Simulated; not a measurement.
# NaScTe2, a composed functional: a self-consistent calculation at fixed positions

Program: an electronic-structure code (development build), plane waves with its own PAW datasets. The cell is strained, with displaced atoms. It was generated, and needn't be a real material.

## Input

Lengths are in Å, energies in eV and positions fractional. Keys for the starting density, mixing and convergence are left out.

```yaml
crystal:
  lattice:
    - [4.278535, 0.018967, 0.006802]
    - [-2.122842, 3.693785, -0.003141]
    - [-2.12169, 1.225474, 7.578475]
  atoms:
    - { symbol: Na, position: [0.091298, 0.995425, 0.997406] }
    - { symbol: Sc, position: [0.517513, 0.542992, 0.490087] }
    - { symbol: Te, position: [0.309663, 0.757375, 0.721374] }
    - { symbol: Te, position: [0.588299, 0.115362, 0.284095] }
kpoints:
  mp_grid: { grid: [3, 3, 2], shift: [0, 0, 0] }
magnetization:
  spin_polarized: false
scf:
  occupations: { method: cold, width: 0.0133 }
hamiltonian:
  pseudopotentials: { kind: paw }
  xc:
    exchange: pbe
    correlation: pbe
    exx: { coeff: 0.241, omega: 0.162 }
basis:
  ecutwfc: 420
```

## Result

The hybrid ran on the mesh above. Its free energy and density were then corrected to a 5×5×3 mesh, by adding the change that a PBE run showed between the two meshes.

- Free energy: -17595.0481 eV per cell, -4398.7620 eV per atom (its zero depends on the PAW datasets)
- Valence electrons: 52
- k-points at the start of the run: 10
- Spin: not polarised

Electrons near each atom are the smooth valence density's integral over a sphere (radii in Å: Na 1.40, Sc 1.40, Te 1.40). The spheres may overlap, only waves up to 11 Å⁻¹ are summed, and the values aren't ionic charges.

| Atom | Electrons |
|---|---|
| Na 1 | 8.29 |
| Sc 2 | 9.48 |
| Te 3 | 14.22 |
| Te 4 | 14.36 |

Long-wave Fourier components of the smooth valence density, as its integral over the cell times exp(-iG·r), in electrons:

| h k l | d, Å | Re | Im |
|---|---|---|---|
| 0 0 1 | 7.582 | -7.09 | -0.34 |
| 0 0 2 | 3.791 | -6.38 | 1.85 |
| 1 0 0 | 3.672 | -14.7 | -7.55 |
| 0 1 0 | 3.655 | 9.00 | 5.85 |
| 1 -1 -1 | 3.641 | 8.15 | -5.48 |
| 1 0 -1 | 3.532 | 0.07 | -9.69 |
| 0 1 1 | 3.521 | -5.41 | -9.00 |
| 1 -1 0 | 3.513 | -8.04 | -1.19 |
| 1 0 1 | 3.116 | 28.5 | 1.26 |
| 0 1 -1 | 3.103 | 26.8 | 4.28 |
| 1 -1 -2 | 3.092 | 27.2 | -4.42 |
| 1 0 -2 | 2.875 | 14.6 | 3.26 |
| 0 1 2 | 2.872 | -0.34 | 1.01 |
| 1 -1 1 | 2.870 | -1.33 | -4.88 |

This state isn't known to be the ground state.
